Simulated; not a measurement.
# SbNdBa2O6, r2SCAN: a self-consistent calculation at fixed positions

Program: an electronic-structure code (development build), plane waves with its own PAW datasets. The cell is a crystal's, with a point defect. It was generated, and needn't be a real material.

## Input

Lengths are in Å, energies in eV and positions fractional. Keys for the starting density, mixing and convergence are left out.

```yaml
crystal:
  lattice:
    - [0.000245, 4.372356, 4.368294]
    - [4.369398, 0.004022, 4.364517]
    - [4.38196, 4.38114, -0.00854]
  atoms:
    - { symbol: Sb, position: [0.982679, 0.011023, 0.001982] }
    - { symbol: Nd, position: [0.233915, 0.221792, 0.284381] }
    - { symbol: Ba, position: [0.706772, 0.756251, 0.770437] }
    - { symbol: O, position: [0.746203, 0.253302, 0.22614] }
    - { symbol: O, position: [0.178557, 0.790076, 0.242939] }
    - { symbol: O, position: [0.19742, 0.772762, 0.775103] }
    - { symbol: O, position: [0.772366, 0.226541, 0.796581] }
    - { symbol: O, position: [0.214404, 0.232118, 0.784797] }
    - { symbol: O, position: [0.719093, 0.815174, 0.230703] }
    - { symbol: Ba, position: [0.5175, 0.513913, 0.549253] }
kpoints:
  mp_grid: { grid: [4, 4, 4], shift: [0.5, 0.5, 0.0] }
magnetization:
  spin_polarized: false
scf:
  occupations: { method: fermi_dirac, width: 0.0504 }
  lower_state_search: standard
hamiltonian:
  pseudopotentials: { kind: paw }
  xc: r2scan
total_charge: 1
basis:
  ecutwfc: 500
```

## Result

- Free energy: -29196.7733 eV per cell, -2919.6773 eV per atom (its zero depends on the PAW datasets)
- Energy extrapolated to zero smearing: -29196.6708 eV per cell
- Valence electrons: 84
- k-points at the start of the run: 32
- Spin: not polarised

Electrons near each atom are the smooth valence density's integral over a sphere (radii in Å: Sb 1.40, Nd 1.40, Ba 1.40, O 0.95). The spheres may overlap, only waves up to 11 Å⁻¹ are summed, and the values aren't ionic charges.

| Atom | Electrons |
|---|---|
| Sb 1 | 14.17 |
| Nd 2 | 11.08 |
| Ba 3 | 7.26 |
| O 4 | 5.59 |
| O 5 | 5.64 |
| O 6 | 5.70 |
| O 7 | 5.83 |
| O 8 | 5.63 |
| O 9 | 5.68 |
| Ba 10 | 7.72 |

Long-wave Fourier components of the smooth valence density, as its integral over the cell times exp(-iG·r), in electrons:

| h k l | d, Å | Re | Im |
|---|---|---|---|
| 0 0 1 | 5.062 | 9.56 | -1.80 |
| 1 1 1 | 5.049 | 10.8 | 6.94 |
| 1 0 0 | 5.048 | 9.39 | -0.86 |
| 0 1 0 | 5.042 | 12.9 | -4.16 |
| 0 1 1 | 4.375 | 12.4 | -4.97 |
| 1 0 1 | 4.375 | 13.2 | 2.23 |
| 1 1 0 | 4.371 | 13.5 | -3.06 |
| 1 1 2 | 3.098 | 13.5 | -3.58 |
| 1 0 -1 | 3.097 | 13.5 | 3.88 |
| 0 1 -1 | 3.094 | 14.4 | 2.74 |
| 2 1 1 | 3.090 | 13.8 | 0.85 |
| 1 -1 0 | 3.089 | 14.2 | 1.21 |
| 1 2 1 | 3.088 | 13.5 | -0.15 |
| 0 1 2 | 2.643 | 5.18 | 3.62 |

This state isn't known to be the ground state.
